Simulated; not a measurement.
# Cu12Si4O4, PBE +U: a self-consistent calculation at fixed positions

Program: an electronic-structure code (development build), plane waves with its own PAW datasets. The cell is a known structure type with other elements put in, at an estimated volume. It was generated, and needn't be a real material.

## Input

Lengths are in Å, energies in eV and positions fractional. Keys for the starting density, mixing and convergence are left out.

```yaml
crystal:
  lattice:
    - [-2.81539494, 2.81539494, 3.98155615]
    - [5.63078988, -5.63078988, 7.96311229]
    - [2.81539494, 2.81539494, -3.98155615]
  atoms:
    - { symbol: Cu, position: [0.25, 0.110865, 0.97173] }
    - { symbol: Cu, position: [0.25, 0.610865, 0.97173] }
    - { symbol: Cu, position: [0.75, 0.389135, 0.02827] }
    - { symbol: Cu, position: [0.75, 0.889135, 0.02827] }
    - { symbol: Cu, position: [0.26402, 0.13201, 0.5] }
    - { symbol: Cu, position: [0.26402, 0.63201, 0.5] }
    - { symbol: Cu, position: [0.23598, 0.36799, 0.0] }
    - { symbol: Cu, position: [0.23598, 0.86799, 0.0] }
    - { symbol: Cu, position: [0.73598, 0.36799, 0.5] }
    - { symbol: Cu, position: [0.73598, 0.86799, 0.5] }
    - { symbol: Cu, position: [0.76402, 0.13201, 0.0] }
    - { symbol: Cu, position: [0.76402, 0.63201, 0.0] }
    - { symbol: Si, position: [0.25, 0.37487, 0.49974] }
    - { symbol: Si, position: [0.25, 0.87487, 0.49974] }
    - { symbol: Si, position: [0.75, 0.12513, 0.50026] }
    - { symbol: Si, position: [0.75, 0.62513, 0.50026] }
    - { symbol: O, position: [0.0, 0.0, 0.0] }
    - { symbol: O, position: [0.0, 0.5, 0.0] }
    - { symbol: O, position: [0.5, 0.25, 0.0] }
    - { symbol: O, position: [0.5, 0.75, 0.0] }
kpoints:
  mp_grid: { grid: [4, 2, 5], shift: [0.0, 0.5, 0.5] }
magnetization:
  spin_polarized: true
scf:
  occupations: { method: fermi_dirac }
hamiltonian:
  pseudopotentials: { kind: paw }
  xc: pbe
  hubbard:
    projectors: all-electron-ortho-atomic
    sites: [{ species: Cu, l: d, u: 2.25, j: 0.61 }]
basis:
  ecutwfc: 420
```

## Result

- Free energy: -84299.1455 eV per cell, -4214.9573 eV per atom (its zero depends on the PAW datasets)
- Energy extrapolated to zero smearing: -84298.9771 eV per cell
- Valence electrons: 268
- k-points at the start of the run: 20
- Spin: collinear, with every site's spin moment under 0.01 μB

Electrons near each atom are the smooth valence density's integral over a sphere (radii in Å: Cu 1.40, Si 1.40, O 0.95). The spheres may overlap, only waves up to 11 Å⁻¹ are summed, and the values aren't ionic charges.

| Atom | Electrons |
|---|---|
| Cu 1 | 18.65 |
| Cu 2 | 18.65 |
| Cu 3 | 18.65 |
| Cu 4 | 18.65 |
| Cu 5 | 18.64 |
| Cu 6 | 18.64 |
| Cu 7 | 18.64 |
| Cu 8 | 18.64 |
| Cu 9 | 18.64 |
| Cu 10 | 18.64 |
| Cu 11 | 18.64 |
| Cu 12 | 18.64 |
| Si 13 | 3.03 |
| Si 14 | 3.03 |
| Si 15 | 3.03 |
| Si 16 | 3.03 |
| O 17 | 5.74 |
| O 18 | 5.74 |
| O 19 | 5.74 |
| O 20 | 5.74 |

Long-wave Fourier components of the smooth valence density, as its integral over the cell times exp(-iG·r), in electrons:

| h k l | d, Å | Re | Im |
|---|---|---|---|
| 1 0 -1 | 4.598 | -0.04 | 0.00 |
| 0 2 0 | 4.598 | 0.03 | 0.00 |
| 0 0 1 | 3.982 | 75.9 | 0.00 |
| 1 -2 0 | 3.982 | 75.9 | 0.00 |
| 1 2 -1 | 3.982 | 74.9 | 0.00 |
| 1 -2 1 | 2.815 | -36.6 | 0.00 |
| 1 -2 -1 | 2.815 | -40.2 | 0.00 |
| 1 2 -2 | 2.815 | -35.7 | 0.00 |
| 2 0 -1 | 2.815 | -35.7 | 0.00 |
| 0 4 -1 | 2.815 | -35.7 | 0.00 |
| 1 2 0 | 2.815 | -35.7 | 0.00 |
| 1 0 -2 | 2.401 | -18.1 | 0.00 |
| 2 -2 -1 | 2.401 | -18.1 | 0.00 |
| 0 2 -2 | 2.401 | -18.3 | 0.00 |

This state isn't known to be the ground state.
